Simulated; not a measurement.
# MgZr7O16, r2SCAN: a self-consistent calculation at fixed positions

Program: an electronic-structure code (development build), plane waves with its own PAW datasets. The cell is a crystal's, with a point defect. It was generated, and needn't be a real material.

## Input

Lengths are in Å, energies in eV and positions fractional. Keys for the starting density, mixing and convergence are left out.

```yaml
crystal:
  lattice:
    - [0.0, 5.07589556, 5.07589556]
    - [5.07589556, 0.0, 5.07589556]
    - [5.07589556, 5.07589556, 0.0]
  atoms:
    - { symbol: Mg, position: [0.0, 0.0, 0.0] }
    - { symbol: Zr, position: [0.0, 0.0, 0.5] }
    - { symbol: Zr, position: [0.0, 0.5, 0.0] }
    - { symbol: Zr, position: [0.0, 0.5, 0.5] }
    - { symbol: Zr, position: [0.5, 0.0, 0.0] }
    - { symbol: Zr, position: [0.5, 0.0, 0.5] }
    - { symbol: Zr, position: [0.5, 0.5, 0.0] }
    - { symbol: Zr, position: [0.5, 0.5, 0.5] }
    - { symbol: O, position: [0.125, 0.125, 0.125], spin: 0.25 }
    - { symbol: O, position: [0.125, 0.125, 0.625], spin: 0.25 }
    - { symbol: O, position: [0.125, 0.625, 0.125], spin: 0.25 }
    - { symbol: O, position: [0.125, 0.625, 0.625] }
    - { symbol: O, position: [0.625, 0.125, 0.125], spin: 0.25 }
    - { symbol: O, position: [0.625, 0.125, 0.625] }
    - { symbol: O, position: [0.625, 0.625, 0.125] }
    - { symbol: O, position: [0.625, 0.625, 0.625] }
    - { symbol: O, position: [0.375, 0.375, 0.375] }
    - { symbol: O, position: [0.375, 0.375, 0.875] }
    - { symbol: O, position: [0.375, 0.875, 0.375] }
    - { symbol: O, position: [0.375, 0.875, 0.875], spin: 0.25 }
    - { symbol: O, position: [0.875, 0.375, 0.375] }
    - { symbol: O, position: [0.875, 0.375, 0.875], spin: 0.25 }
    - { symbol: O, position: [0.875, 0.875, 0.375], spin: 0.25 }
    - { symbol: O, position: [0.875, 0.875, 0.875], spin: 0.25 }
kpoints:
  mp_grid: { grid: [3, 3, 3], shift: [0.0, 0.0, 0.0] }
magnetization:
  spin_polarized: true
scf:
  occupations: { method: fermi_dirac, width: 0.0217 }
hamiltonian:
  pseudopotentials: { kind: paw }
  xc: r2scan
basis:
  ecutwfc: 500
```

## Result

- Free energy: -40427.7219 eV per cell, -1684.4884 eV per atom (its zero depends on the PAW datasets)
- Energy extrapolated to zero smearing: -40427.7117 eV per cell
- Valence electrons: 190
- k-points at the start of the run: 4
- Spin: collinear
- Total spin moment of the cell: about 1.3 μB

Electrons near each atom are the smooth valence density's integral over a sphere (radii in Å: Mg 1.40, Zr 1.40, O 0.95). The spheres may overlap, only waves up to 11 Å⁻¹ are summed, and the values aren't ionic charges. The spin moments are the program's own, from other spheres that don't overlap.

| Atom | Electrons | Spin moment, μB |
|---|---|---|
| Mg 1 | 9.32 | 0.00 |
| Zr 2 | 10.14 | -0.01 |
| Zr 3 | 10.14 | -0.01 |
| Zr 4 | 10.14 | -0.01 |
| Zr 5 | 10.14 | -0.01 |
| Zr 6 | 10.14 | -0.01 |
| Zr 7 | 10.14 | -0.01 |
| Zr 8 | 10.13 | 0.00 |
| O 9 | 5.76 | 0.13 |
| O 10 | 5.76 | 0.13 |
| O 11 | 5.76 | 0.13 |
| O 12 | 5.83 | 0.04 |
| O 13 | 5.76 | 0.13 |
| O 14 | 5.83 | 0.04 |
| O 15 | 5.83 | 0.04 |
| O 16 | 5.83 | 0.04 |
| O 17 | 5.83 | 0.04 |
| O 18 | 5.83 | 0.04 |
| O 19 | 5.83 | 0.04 |
| O 20 | 5.76 | 0.13 |
| O 21 | 5.83 | 0.04 |
| O 22 | 5.76 | 0.13 |
| O 23 | 5.76 | 0.13 |
| O 24 | 5.76 | 0.13 |

Long-wave Fourier components of the smooth valence density, as its integral over the cell times exp(-iG·r), in electrons:

| h k l | d, Å | Re | Im |
|---|---|---|---|
| 0 1 0 | 5.861 | -0.60 | 0.00 |
| 1 0 0 | 5.861 | -0.60 | 0.00 |
| 1 1 1 | 5.861 | -0.60 | 0.00 |
| 0 0 1 | 5.861 | -0.60 | 0.00 |
| 0 1 1 | 5.076 | -0.32 | 0.00 |
| 1 0 1 | 5.076 | -0.32 | 0.00 |
| 1 1 0 | 5.076 | -0.32 | 0.00 |
| 1 2 1 | 3.589 | 0.67 | 0.00 |
| 1 -1 0 | 3.589 | 0.67 | 0.00 |
| 2 1 1 | 3.589 | 0.67 | 0.00 |
| 0 1 -1 | 3.589 | 0.67 | 0.00 |
| 1 0 -1 | 3.589 | 0.67 | 0.00 |
| 1 1 2 | 3.589 | 0.67 | 0.00 |
| 0 2 1 | 3.061 | 1.21 | 0.00 |

This state isn't known to be the ground state.
